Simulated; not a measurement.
# Na4HgP2, r2SCAN: a self-consistent calculation at fixed positions

Program: an electronic-structure code (development build), plane waves with its own PAW datasets. The cell is a known structure type with other elements put in, at an estimated volume, with no exact symmetry. It was generated, and needn't be a real material.

## Input

Lengths are in Å, energies in eV and positions fractional. Keys for the starting density, mixing and convergence are left out.

```yaml
crystal:
  lattice:
    - [5.01244869, 0.02793181, -0.05839346]
    - [-2.48203442, 4.38007088, -0.01467663]
    - [-0.11503022, -3.01516098, 8.62326117]
  atoms:
    - { symbol: Na, position: [0.219309, 0.420838, 0.595704] }
    - { symbol: Na, position: [0.717825, 0.52286, 0.384739] }
    - { symbol: Hg, position: [0.962094, 0.024832, 0.028604] }
    - { symbol: P, position: [0.076659, 0.190783, 0.301497] }
    - { symbol: P, position: [0.952492, 0.802176, 0.710202] }
    - { symbol: Na, position: [0.430182, 0.761555, 0.239612] }
    - { symbol: Na, position: [0.612308, 0.178157, 0.789553] }
kpoints:
  mp_grid: { grid: [4, 4, 2], shift: [0.5, 0.5, 0.5] }
magnetization:
  spin_polarized: false
scf:
  occupations: { method: methfessel_paxton, width: 0.0267 }
  lower_state_search: "off"
hamiltonian:
  pseudopotentials: { kind: paw }
  xc: r2scan
basis:
  ecutwfc: 500
```

## Result

- Free energy: -21302.8607 eV per cell, -3043.2658 eV per atom (its zero depends on the PAW datasets)
- Energy extrapolated to zero smearing: -21302.8607 eV per cell
- Valence electrons: 66
- k-points at the start of the run: 16
- Spin: not polarised

Electrons near each atom are the smooth valence density's integral over a sphere (radii in Å: Na 1.40, Hg 1.40, P 1.39). The spheres may overlap, only waves up to 11 Å⁻¹ are summed, and the values aren't ionic charges.

| Atom | Electrons |
|---|---|
| Na 1 | 8.34 |
| Na 2 | 8.31 |
| Hg 3 | 18.63 |
| P 4 | 4.56 |
| P 5 | 4.26 |
| Na 6 | 8.29 |
| Na 7 | 8.25 |

Long-wave Fourier components of the smooth valence density, as its integral over the cell times exp(-iG·r), in electrons:

| h k l | d, Å | Re | Im |
|---|---|---|---|
| 0 0 1 | 8.591 | 5.07 | -4.21 |
| 0 1 -1 | 4.345 | 16.1 | -2.15 |
| 0 0 2 | 4.295 | -1.44 | -2.01 |
| 1 0 0 | 4.290 | 8.66 | 4.79 |
| 1 -1 0 | 4.280 | 13.0 | 9.15 |
| 1 0 -1 | 4.179 | 11.7 | 4.76 |
| 0 1 0 | 4.133 | 7.21 | -4.14 |
| 1 -1 1 | 4.095 | 13.2 | -1.50 |
| 0 1 -2 | 3.664 | 3.76 | -0.21 |
| 1 -1 -1 | 3.613 | 1.25 | 10.5 |
| 1 0 1 | 3.569 | 10.3 | 5.50 |
| 1 0 -2 | 3.385 | 33.6 | 9.48 |
| 0 1 1 | 3.311 | 34.6 | 0.04 |
| 1 -1 2 | 3.300 | 33.9 | -2.88 |

This state isn't known to be the ground state.
